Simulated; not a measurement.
# Be8Zr4, PBE: a self-consistent calculation at fixed positions

Program: an electronic-structure code (development build), plane waves with its own PAW datasets. The cell is a known structure type with other elements put in, then strained and with its atoms displaced. It was generated, and needn't be a real material.

## Input

Lengths are in Å, energies in eV and positions fractional. Keys for the starting density, mixing and convergence are left out.

```yaml
crystal:
  lattice:
    - [2.436551, 4.161832, 0.020767]
    - [-2.42289, 4.153945, -0.001614]
    - [0.036292, 0.017931, 7.788735]
  atoms:
    - { symbol: Be, position: [0.861139, 0.846849, 0.261316] }
    - { symbol: Be, position: [0.168796, 0.67238, 0.760927] }
    - { symbol: Be, position: [0.319238, 0.787396, 0.25915] }
    - { symbol: Be, position: [0.185297, 0.13967, 0.754516] }
    - { symbol: Be, position: [0.873294, 0.346308, 0.233663] }
    - { symbol: Be, position: [0.654755, 0.162726, 0.754616] }
    - { symbol: Zr, position: [0.346302, 0.347889, 0.05128] }
    - { symbol: Zr, position: [0.679013, 0.69054, 0.555449] }
    - { symbol: Zr, position: [0.309809, 0.317039, 0.423379] }
    - { symbol: Zr, position: [0.681063, 0.659762, 0.966041] }
    - { symbol: Be, position: [0.008203, 0.963053, 0.005737] }
    - { symbol: Be, position: [0.993881, 0.036033, 0.496164] }
kpoints:
  mp_grid: { grid: [4, 4, 3], shift: [0.5, 0.5, 0.0] }
magnetization:
  spin_polarized: false
scf:
  occupations: { method: fermi_dirac }
  lower_state_search: "off"
hamiltonian:
  pseudopotentials: { kind: paw }
  xc: pbe
basis:
  ecutwfc: 420
```

## Result

- Free energy: -17477.2119 eV per cell, -1456.4343 eV per atom (its zero depends on the PAW datasets)
- Energy extrapolated to zero smearing: -17477.0610 eV per cell
- Valence electrons: 64
- k-points at the start of the run: 24
- Spin: not polarised

Electrons near each atom are the smooth valence density's integral over a sphere (radii in Å: Be 1.31, Zr 1.40). The spheres may overlap, only waves up to 11 Å⁻¹ are summed, and the values aren't ionic charges.

| Atom | Electrons |
|---|---|
| Be 1 | 2.13 |
| Be 2 | 1.96 |
| Be 3 | 2.11 |
| Be 4 | 1.93 |
| Be 5 | 2.11 |
| Be 6 | 1.94 |
| Zr 7 | 10.33 |
| Zr 8 | 10.15 |
| Zr 9 | 10.27 |
| Zr 10 | 10.25 |
| Be 11 | 2.10 |
| Be 12 | 2.04 |

Long-wave Fourier components of the smooth valence density, as the integral over the cell of the density times exp(-iG·r), in electrons:

| h k l | d, Å | Re | Im |
|---|---|---|---|
| 0 0 1 | 7.788 | 1.24 | -2.53 |
| 1 0 0 | 4.201 | -10.8 | -0.02 |
| 0 1 0 | 4.190 | -12.1 | 0.65 |
| 1 1 0 | 4.158 | -14.8 | 0.95 |
| 0 0 2 | 3.894 | 19.4 | 0.27 |
| 1 0 1 | 3.714 | -8.89 | 0.69 |
| 0 1 -1 | 3.698 | 4.13 | -1.24 |
| 1 0 -1 | 3.682 | 5.74 | 0.40 |
| 0 1 1 | 3.681 | -9.86 | 1.59 |
| 1 1 1 | 3.675 | 9.36 | 1.56 |
| 1 1 -1 | 3.661 | -3.26 | 0.87 |
| 1 0 2 | 2.871 | -4.41 | 2.85 |
| 0 1 -2 | 2.860 | -10.1 | 1.28 |
| 1 1 2 | 2.849 | -9.91 | -1.90 |

This state isn't known to be the ground state.
